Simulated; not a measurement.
# InRb2Cl6Na, r2SCAN: a self-consistent calculation at fixed positions

Program: an electronic-structure code (development build), plane waves with its own PAW datasets. The cell is a known structure type with other elements put in, at an estimated volume. It was generated, and needn't be a real material.

## Input

Lengths are in Å, energies in eV and positions fractional. Keys for the starting density, mixing and convergence are left out.

```yaml
crystal:
  lattice:
    - [0.0, 5.211417, 5.211417]
    - [5.211417, 0.0, 5.211417]
    - [5.211417, 5.211417, 0.0]
  atoms:
    - { symbol: In, position: [0.5, 0.5, 0.5] }
    - { symbol: Rb, position: [0.25, 0.25, 0.25] }
    - { symbol: Rb, position: [0.75, 0.75, 0.75] }
    - { symbol: Cl, position: [0.73859, 0.26141, 0.26141] }
    - { symbol: Cl, position: [0.26141, 0.73859, 0.26141] }
    - { symbol: Cl, position: [0.26141, 0.73859, 0.73859] }
    - { symbol: Cl, position: [0.73859, 0.26141, 0.73859] }
    - { symbol: Cl, position: [0.26141, 0.26141, 0.73859] }
    - { symbol: Cl, position: [0.73859, 0.73859, 0.26141] }
    - { symbol: Na, position: [0.0, 0.0, 0.0] }
kpoints:
  mp_grid: { grid: [3, 3, 3], shift: [0.0, 0.0, 0.0] }
magnetization:
  spin_polarized: false
scf:
  occupations: { method: fermi_dirac }
  lower_state_search: "off"
hamiltonian:
  pseudopotentials: { kind: paw }
  xc: r2scan
basis:
  ecutwfc: 500
```

## Result

- Free energy: -20176.8159 eV per cell, -2017.6816 eV per atom (its zero depends on the PAW datasets)
- Energy extrapolated to zero smearing: -20176.8159 eV per cell
- Valence electrons: 82
- k-points at the start of the run: 4
- Spin: not polarised

Electrons near each atom are the smooth valence density's integral over a sphere (radii in Å: In 1.40, Rb 1.40, Cl 1.28, Na 1.40). The spheres may overlap, only waves up to 11 Å⁻¹ are summed, and the values aren't ionic charges.

| Atom | Electrons |
|---|---|
| In 1 | 11.42 |
| Rb 2 | 7.43 |
| Rb 3 | 7.43 |
| Cl 4 | 6.26 |
| Cl 5 | 6.26 |
| Cl 6 | 6.26 |
| Cl 7 | 6.26 |
| Cl 8 | 6.26 |
| Cl 9 | 6.26 |
| Na 10 | 8.29 |

Long-wave Fourier components of the smooth valence density, as its integral over the cell times exp(-iG·r), in electrons:

| h k l | d, Å | Re | Im |
|---|---|---|---|
| 1 1 1 | 6.018 | -5.40 | 0.00 |
| 0 0 1 | 6.018 | -5.40 | 0.00 |
| 0 1 0 | 6.018 | -5.40 | 0.00 |
| 1 0 0 | 6.018 | -5.40 | 0.00 |
| 0 1 1 | 5.211 | 16.4 | 0.00 |
| 1 0 1 | 5.211 | 16.4 | 0.00 |
| 1 1 0 | 5.211 | 16.4 | 0.00 |
| 0 1 -1 | 3.685 | 17.3 | 0.00 |
| 1 0 -1 | 3.685 | 17.3 | 0.00 |
| 1 1 2 | 3.685 | 17.3 | 0.00 |
| 1 2 1 | 3.685 | 17.3 | 0.00 |
| 1 -1 0 | 3.685 | 17.3 | 0.00 |
| 2 1 1 | 3.685 | 17.3 | 0.00 |
| 0 2 1 | 3.143 | -0.46 | 0.00 |

This state isn't known to be the ground state.
